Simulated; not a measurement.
# RhSe3, r2SCAN: a self-consistent calculation at fixed positions

Program: an electronic-structure code (development build), plane waves with its own PAW datasets. The system is an isolated atom, molecule or cluster in a periodic box.

## Input

Lengths are in Å, energies in eV and positions fractional. Keys for the starting density, mixing and convergence are left out.

```yaml
crystal:
  lattice:
    - [14.395542, 0.0, 0.0]
    - [0.0, 14.395542, 0.0]
    - [0.0, 0.0, 14.395542]
  atoms:
    - { symbol: Rh, position: [0.5, 0.5, 0.5] }
    - { symbol: Se, position: [0.62234064, 0.429366659, 0.407313506] }
    - { symbol: Se, position: [0.62234064, 0.570633341, 0.592686494] }
    - { symbol: Se, position: [0.499987765, 0.358712126, 0.592686494] }
kpoints:
  mp_grid: { grid: [1, 1, 1], shift: [0.0, 0.0, 0.0] }
magnetization:
  spin_polarized: false
scf:
  occupations: { method: fermi_dirac }
  lower_state_search: "off"
hamiltonian:
  pseudopotentials: { kind: paw }
  xc: r2scan
total_charge: 1
basis:
  ecutwfc: 500
```

## Result

- Free energy: -22837.7302 eV per cell, -5709.4325 eV per atom (its zero depends on the PAW datasets)
- Energy extrapolated to zero smearing: -22837.4947 eV per cell
- Valence electrons: 64
- k-points at the start of the run: 1
- Spin: not polarised

Electrons near each atom are the smooth valence density's integral over a sphere (radii in Å: Rh 1.40, Se 1.40). The spheres may overlap, only waves up to 11 Å⁻¹ are summed, and the values aren't ionic charges.

| Atom | Electrons |
|---|---|
| Rh 1 | 15.97 |
| Se 2 | 14.58 |
| Se 3 | 14.59 |
| Se 4 | 14.59 |

Long-wave Fourier components of the smooth valence density, as its integral over the cell times exp(-iG·r), in electrons:

| h k l | d, Å | Re | Im |
|---|---|---|---|
| 0 0 1 | 14.396 | -55.1 | 8.52 |
| 0 1 0 | 14.396 | -54.1 | -12.0 |
| 1 0 0 | 14.396 | -54.1 | 21.6 |
| 0 1 1 | 10.179 | 46.3 | 4.57 |
| 0 1 -1 | 10.179 | 47.6 | 15.2 |
| 1 0 1 | 10.179 | 46.9 | -26.1 |
| 1 0 -1 | 10.179 | 46.9 | -9.37 |
| 1 1 0 | 10.179 | 45.3 | -7.33 |
| 1 -1 0 | 10.179 | 45.3 | -30.9 |
| 1 1 1 | 8.311 | -41.0 | 6.43 |
| 1 1 -1 | 8.311 | -38.4 | 5.62 |
| 1 -1 1 | 8.311 | -38.4 | 35.4 |
| 1 -1 -1 | 8.311 | -41.0 | 15.4 |
| 0 0 2 | 7.198 | 32.8 | -13.5 |

This state isn't known to be the ground state.
